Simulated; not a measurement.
# Zr2Ti2As2, RPBE with spin-orbit coupling: a self-consistent calculation at fixed positions

Program: an electronic-structure code (development build), plane waves with its own PAW datasets. The cell is strained, with displaced atoms. It was generated, and needn't be a real material.

## Input

Lengths are in Å, energies in eV and positions fractional. Keys for the starting density, mixing and convergence are left out.

```yaml
crystal:
  lattice:
    - [0.032495, 3.920311, -0.025671]
    - [3.882435, 0.032495, -8.8e-05]
    - [1.957637, 2.026495, -7.540565]
  atoms:
    - { symbol: Zr, position: [0.329516, 0.328617, 0.347283] }
    - { symbol: Zr, position: [0.664223, 0.67849, 0.639051] }
    - { symbol: Ti, position: [0.48285, 0.998872, 0.999587], spin: 1, spin_axis: [0.24319, 0.25175, -0.93674] }
    - { symbol: Ti, position: [0.002358, 0.519555, 0.00675], spin: 1, spin_axis: [0.24319, 0.25175, -0.93674] }
    - { symbol: As, position: [0.127316, 0.127589, 0.741799] }
    - { symbol: As, position: [0.85849, 0.875501, 0.266038] }
kpoints:
  mp_grid: { grid: [5, 5, 3], shift: [0.0, 0.0, 0.5] }
magnetization:
  noncollinear: true
  spin_orbit: true
scf:
  occupations: { method: fermi_dirac, width: 0.0422 }
hamiltonian:
  pseudopotentials: { kind: paw_fr }
  xc: rpbe
basis:
  ecutwfc: 420
```

## Result

- Free energy: -23120.9715 eV per cell, -3853.4953 eV per atom (its zero depends on the PAW datasets)
- Energy extrapolated to zero smearing: -23120.9581 eV per cell
- Valence electrons: 78
- k-points at the start of the run: 75
- Spin: spinor wavefunctions, with every site's spin moment under 0.01 μB

Electrons near each atom are the smooth valence density's integral over a sphere (radii in Å: Zr 1.40, Ti 1.40, As 1.40). The spheres may overlap, only waves up to 11 Å⁻¹ are summed, and the values aren't ionic charges.

| Atom | Electrons |
|---|---|
| Zr 1 | 9.97 |
| Zr 2 | 9.94 |
| Ti 3 | 10.96 |
| Ti 4 | 10.98 |
| As 5 | 14.29 |
| As 6 | 14.35 |

Long-wave Fourier components of the smooth valence density, as its integral over the cell times exp(-iG·r), in electrons:

| h k l | d, Å | Re | Im |
|---|---|---|---|
| 0 0 1 | 7.527 | 6.99 | -0.94 |
| 1 0 1 | 3.805 | 10.2 | -1.50 |
| 1 0 0 | 3.781 | 7.76 | -0.55 |
| 0 0 2 | 3.764 | -9.23 | 0.09 |
| 0 1 0 | 3.759 | 9.29 | 1.12 |
| 0 1 1 | 3.759 | 8.63 | 0.87 |
| 1 0 2 | 3.109 | -4.12 | -0.29 |
| 0 1 -1 | 3.071 | -3.78 | -0.36 |
| 0 1 2 | 3.070 | -4.48 | 3.39 |
| 1 0 -1 | 3.069 | -4.31 | -2.01 |
| 1 1 1 | 2.781 | 16.4 | 1.06 |
| 1 -1 0 | 2.736 | 16.0 | 0.04 |
| 1 1 2 | 2.617 | -20.8 | 0.13 |
| 1 1 0 | 2.601 | -19.2 | 0.14 |

This state isn't known to be the ground state.
